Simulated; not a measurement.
# AlY, a composed functional: a self-consistent calculation at fixed positions

Program: an electronic-structure code (development build), plane waves with its own PAW datasets. The cell is a known structure type with other elements put in, at an estimated volume, with no exact symmetry. It was generated, and needn't be a real material.

## Input

Lengths are in Å, energies in eV and positions fractional. Keys for the starting density, mixing and convergence are left out.

```yaml
crystal:
  lattice:
    - [-0.00387908, 2.65098269, 2.64518862]
    - [2.65321634, -0.00860792, 2.64991647]
    - [2.65831195, 2.66080614, -0.01370253]
  atoms:
    - { symbol: Al, position: [0.039017, 0.966734, 0.991839] }
    - { symbol: "Y", position: [0.501054, 0.464868, 0.526818] }
kpoints:
  mp_grid: { grid: [6, 6, 6], shift: [0.5, 0.0, 0.0] }
magnetization:
  spin_polarized: false
scf:
  occupations: { method: fermi_dirac }
  lower_state_search: "off"
hamiltonian:
  pseudopotentials: { kind: paw }
  xc:
    exchange: { pbe: { weight: 1.0, kappa: 1.29, mu: 0.1867 } }
    correlation: pbe
basis:
  ecutwfc: 420
```

## Result

- Free energy: -4364.9324 eV per cell, -2182.4662 eV per atom (its zero depends on the PAW datasets)
- Energy extrapolated to zero smearing: -4364.9014 eV per cell
- Valence electrons: 14
- k-points at the start of the run: 108
- Spin: not polarised

Electrons near each atom are the smooth valence density's integral over a sphere (radii in Å: Al 1.40, Y 1.40). The spheres may overlap, only waves up to 11 Å⁻¹ are summed, and the values aren't ionic charges.

| Atom | Electrons |
|---|---|
| Al 1 | 2.45 |
| Y 2 | 9.34 |

Long-wave Fourier components of the smooth valence density, as its integral over the cell times exp(-iG·r), in electrons:

| h k l | d, Å | Re | Im |
|---|---|---|---|
| 0 0 1 | 3.080 | -4.81 | 0.95 |
| 0 1 0 | 3.072 | -4.76 | -1.07 |
| 1 0 0 | 3.064 | -4.89 | -0.11 |
| 1 1 1 | 3.058 | -4.85 | -0.24 |
| 1 0 1 | 2.660 | 4.62 | -0.82 |
| 0 1 1 | 2.658 | 4.67 | 0.32 |
| 1 1 0 | 2.654 | 4.57 | 0.91 |
| 0 1 -1 | 1.885 | 2.21 | 0.94 |
| 1 0 -1 | 1.881 | 2.36 | 0.46 |
| 1 1 2 | 1.881 | 2.36 | -0.32 |
| 1 -1 0 | 1.880 | 2.33 | -0.50 |
| 1 2 1 | 1.875 | 2.28 | 0.63 |
| 2 1 1 | 1.873 | 2.36 | 0.13 |
| 1 0 2 | 1.607 | -1.67 | 0.57 |

This state isn't known to be the ground state.
